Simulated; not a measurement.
# Ir4S8, r2SCAN: a self-consistent calculation at fixed positions

Program: an electronic-structure code (development build), plane waves with its own PAW datasets. The cell is a known structure type with other elements put in, at an estimated volume. It was generated, and needn't be a real material.

## Input

Lengths are in Å, energies in eV and positions fractional. Keys for the starting density, mixing and convergence are left out.

```yaml
crystal:
  lattice:
    - [5.643917, 0.0, 0.0]
    - [0.0, 5.643917, 0.0]
    - [0.0, 0.0, 5.643917]
  atoms:
    - { symbol: Ir, position: [0.0, 0.0, 0.0] }
    - { symbol: Ir, position: [0.5, 0.0, 0.5] }
    - { symbol: Ir, position: [0.5, 0.5, 0.0] }
    - { symbol: Ir, position: [0.0, 0.5, 0.5] }
    - { symbol: S, position: [0.38831, 0.38831, 0.38831] }
    - { symbol: S, position: [0.11169, 0.61169, 0.88831] }
    - { symbol: S, position: [0.88831, 0.11169, 0.61169] }
    - { symbol: S, position: [0.61169, 0.88831, 0.11169] }
    - { symbol: S, position: [0.61169, 0.61169, 0.61169] }
    - { symbol: S, position: [0.88831, 0.38831, 0.11169] }
    - { symbol: S, position: [0.11169, 0.88831, 0.38831] }
    - { symbol: S, position: [0.38831, 0.11169, 0.88831] }
kpoints:
  mp_grid: { grid: [3, 3, 3], shift: [0.0, 0.0, 0.0] }
magnetization:
  spin_polarized: false
scf:
  occupations: { method: cold, width: 0.0197 }
  lower_state_search: "off"
hamiltonian:
  pseudopotentials: { kind: paw }
  xc: r2scan
basis:
  ecutwfc: 500
```

## Result

- Free energy: -55044.8443 eV per cell, -4587.0704 eV per atom (its zero depends on the PAW datasets)
- Energy extrapolated to zero smearing: -55044.8446 eV per cell
- Valence electrons: 116
- k-points at the start of the run: 4
- Spin: not polarised

Electrons near each atom are the smooth valence density's integral over a sphere (radii in Å: Ir 1.40, S 1.32). The spheres may overlap, only waves up to 11 Å⁻¹ are summed, and the values aren't ionic charges.

| Atom | Electrons |
|---|---|
| Ir 1 | 16.36 |
| Ir 2 | 16.36 |
| Ir 3 | 16.36 |
| Ir 4 | 16.36 |
| S 5 | 5.70 |
| S 6 | 5.70 |
| S 7 | 5.70 |
| S 8 | 5.70 |
| S 9 | 5.70 |
| S 10 | 5.70 |
| S 11 | 5.70 |
| S 12 | 5.70 |

Long-wave Fourier components of the smooth valence density, as its integral over the cell times exp(-iG·r), in electrons:

| h k l | d, Å | Re | Im |
|---|---|---|---|
| 1 1 1 | 3.259 | 32.7 | 0.00 |
| 1 1 -1 | 3.259 | 32.7 | 0.00 |
| 1 -1 1 | 3.259 | 32.7 | 0.00 |
| 1 -1 -1 | 3.259 | 32.7 | 0.00 |
| 0 0 2 | 2.822 | 40.4 | 0.00 |
| 0 2 0 | 2.822 | 40.4 | 0.00 |
| 2 0 0 | 2.822 | 40.4 | 0.00 |
| 0 2 1 | 2.524 | 9.07 | 0.00 |
| 0 2 -1 | 2.524 | -9.07 | 0.00 |
| 1 0 2 | 2.524 | 9.07 | 0.00 |
| 1 0 -2 | 2.524 | -9.07 | 0.00 |
| 2 1 0 | 2.524 | 9.07 | 0.00 |
| 2 -1 0 | 2.524 | -9.07 | 0.00 |
| 1 1 2 | 2.304 | -5.45 | 0.00 |

This state isn't known to be the ground state.
